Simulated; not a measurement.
# InN2Ho3BiCa3, r2SCAN: a self-consistent calculation at fixed positions

Program: an electronic-structure code (development build), plane waves with its own PAW datasets. The cell is a stack of two films. It was generated, and needn't be a real material.

## Input

Lengths are in Å, energies in eV and positions fractional. Keys for the starting density, mixing and convergence are left out.

```yaml
crystal:
  lattice:
    - [4.75889, -0.005085, -0.026701]
    - [-0.005085, 4.790273, 0.014265]
    - [-0.057001, 0.030452, 10.230296]
  atoms:
    - { symbol: In, position: [0.202857, 0.612267, 0.332823] }
    - { symbol: "N", position: [0.704055, 0.107656, 0.110718] }
    - { symbol: Ho, position: [0.207221, 0.12047, 0.114015] }
    - { symbol: Ho, position: [0.698693, 0.612491, 0.107574] }
    - { symbol: Ho, position: [0.70132, 0.100875, 0.33225] }
    - { symbol: "N", position: [0.568549, 0.507565, 0.606717] }
    - { symbol: Bi, position: [0.081185, 0.014835, 0.838956] }
    - { symbol: Ca, position: [0.577997, 0.006875, 0.604361] }
    - { symbol: Ca, position: [0.575137, 0.504641, 0.847653] }
    - { symbol: Ca, position: [0.07367, 0.508652, 0.60108] }
kpoints:
  mp_grid: { grid: [4, 4, 2], shift: [0.5, 0.0, 0.0] }
magnetization:
  spin_polarized: false
scf:
  occupations: { method: fermi_dirac }
  lower_state_search: standard
hamiltonian:
  pseudopotentials: { kind: paw }
  xc: r2scan
basis:
  ecutwfc: 500
```

## Result

- Free energy: -58247.5539 eV per cell, -5824.7554 eV per atom (its zero depends on the PAW datasets)
- Energy extrapolated to zero smearing: -58246.9962 eV per cell
- Valence electrons: 131
- k-points at the start of the run: 16
- Spin: not polarised

Electrons near each atom are the smooth valence density's integral over a sphere (radii in Å: In 1.40, N 1.02, Ho 1.40, Bi 1.40, Ca 1.40). The spheres may overlap, only waves up to 11 Å⁻¹ are summed, and the values aren't ionic charges.

| Atom | Electrons |
|---|---|
| In 1 | 11.58 |
| N 2 | 4.86 |
| Ho 3 | 19.05 |
| Ho 4 | 19.07 |
| Ho 5 | 19.04 |
| N 6 | 4.73 |
| Bi 7 | 13.07 |
| Ca 8 | 8.59 |
| Ca 9 | 8.52 |
| Ca 10 | 8.60 |

Long-wave Fourier components of the smooth valence density, as its integral over the cell times exp(-iG·r), in electrons:

| h k l | d, Å | Re | Im |
|---|---|---|---|
| 0 0 1 | 10.230 | 12.5 | -23.0 |
| 0 0 2 | 5.115 | -9.93 | -16.3 |
| 0 1 0 | 4.790 | 8.19 | -7.41 |
| 1 0 0 | 4.759 | -5.05 | 10.3 |
| 0 1 1 | 4.348 | -0.58 | -7.84 |
| 1 0 -1 | 4.333 | -4.36 | -5.44 |
| 0 1 -1 | 4.328 | 9.21 | 5.23 |
| 1 0 1 | 4.296 | 11.7 | 1.08 |
| 0 1 2 | 3.507 | -5.82 | 10.6 |
| 1 0 -2 | 3.504 | -3.23 | -5.83 |
| 0 1 -2 | 3.486 | -6.86 | -5.92 |
| 1 0 2 | 3.465 | -0.40 | 5.63 |
| 0 0 3 | 3.410 | -2.07 | -10.7 |
| 1 -1 0 | 3.380 | 9.15 | -2.49 |

This state isn't known to be the ground state.
